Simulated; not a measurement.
# Gd2Mn2Si2, r2SCAN +U: a self-consistent calculation at fixed positions

Program: an electronic-structure code (development build), plane waves with its own PAW datasets. The cell is strained, with displaced atoms. It was generated, and needn't be a real material.

## Input

Lengths are in Å, energies in eV and positions fractional. Keys for the starting density, mixing and convergence are left out.

```yaml
crystal:
  lattice:
    - [3.95807, -0.0423, -0.055797]
    - [-0.0423, 3.956991, 0.028872]
    - [-0.099478, 0.051475, 7.185097]
  atoms:
    - { symbol: Gd, position: [0.234933, 0.237155, 0.658203] }
    - { symbol: Gd, position: [0.752231, 0.738412, 0.338529] }
    - { symbol: Mn, position: [0.752384, 0.251121, 0.003951] }
    - { symbol: Mn, position: [0.249784, 0.7591, 0.99536] }
    - { symbol: Si, position: [0.234893, 0.253863, 0.216559] }
    - { symbol: Si, position: [0.738152, 0.735701, 0.775612] }
kpoints:
  mp_grid: { grid: [5, 5, 3], shift: [0.5, 0.0, 0.5] }
magnetization:
  spin_polarized: true
scf:
  occupations: { method: fermi_dirac }
hamiltonian:
  pseudopotentials: { kind: paw }
  xc: r2scan
  hubbard:
    projectors: all-electron-ortho-atomic
    sites:
      - { species: Gd, l: f, u_eff: 7.23 }
      - { species: Mn, l: d, u_eff: 3.39 }
basis:
  ecutwfc: 500
```

## Result

- Free energy: -27779.2439 eV per cell, -4629.8740 eV per atom (its zero depends on the PAW datasets)
- Energy extrapolated to zero smearing: -27779.2175 eV per cell
- Valence electrons: 74
- k-points at the start of the run: 38
- Spin: collinear
- Total spin moment of the cell: about -15.8 μB

Electrons near each atom are the smooth valence density's integral over a sphere (radii in Å: Gd 1.40, Mn 1.40, Si 1.40). The spheres may overlap, only waves up to 11 Å⁻¹ are summed, and the values aren't ionic charges. The spin moments are the program's own, from other spheres that don't overlap.

| Atom | Electrons | Spin moment, μB |
|---|---|---|
| Gd 1 | 15.80 | -7.31 |
| Gd 2 | 15.81 | -7.32 |
| Mn 3 | 14.42 | -4.03 |
| Mn 4 | 14.43 | 4.06 |
| Si 5 | 3.69 | 0.07 |
| Si 6 | 3.65 | 0.07 |

Long-wave Fourier components of the smooth valence density, as the integral over the cell of the density times exp(-iG·r), in electrons:

| h k l | d, Å | Re | Im |
|---|---|---|---|
| 0 0 1 | 7.182 | 11.8 | -0.09 |
| 1 0 0 | 3.956 | 1.62 | 0.05 |
| 0 1 0 | 3.956 | 0.46 | -0.01 |
| 0 0 2 | 3.591 | 9.26 | -0.28 |
| 1 0 -1 | 3.507 | -17.6 | -0.45 |
| 0 1 1 | 3.486 | 16.3 | 1.57 |
| 0 1 -1 | 3.445 | -15.3 | -1.28 |
| 1 0 1 | 3.425 | 16.5 | 0.55 |
| 1 -1 0 | 2.827 | 1.55 | -1.11 |
| 1 1 0 | 2.768 | -1.12 | -3.22 |
| 1 0 -2 | 2.696 | 16.2 | 0.38 |
| 0 1 2 | 2.678 | -17.9 | -1.69 |
| 1 -1 -1 | 2.658 | -28.1 | -0.02 |
| 0 1 -2 | 2.641 | 18.7 | 0.87 |

This state isn't known to be the ground state.
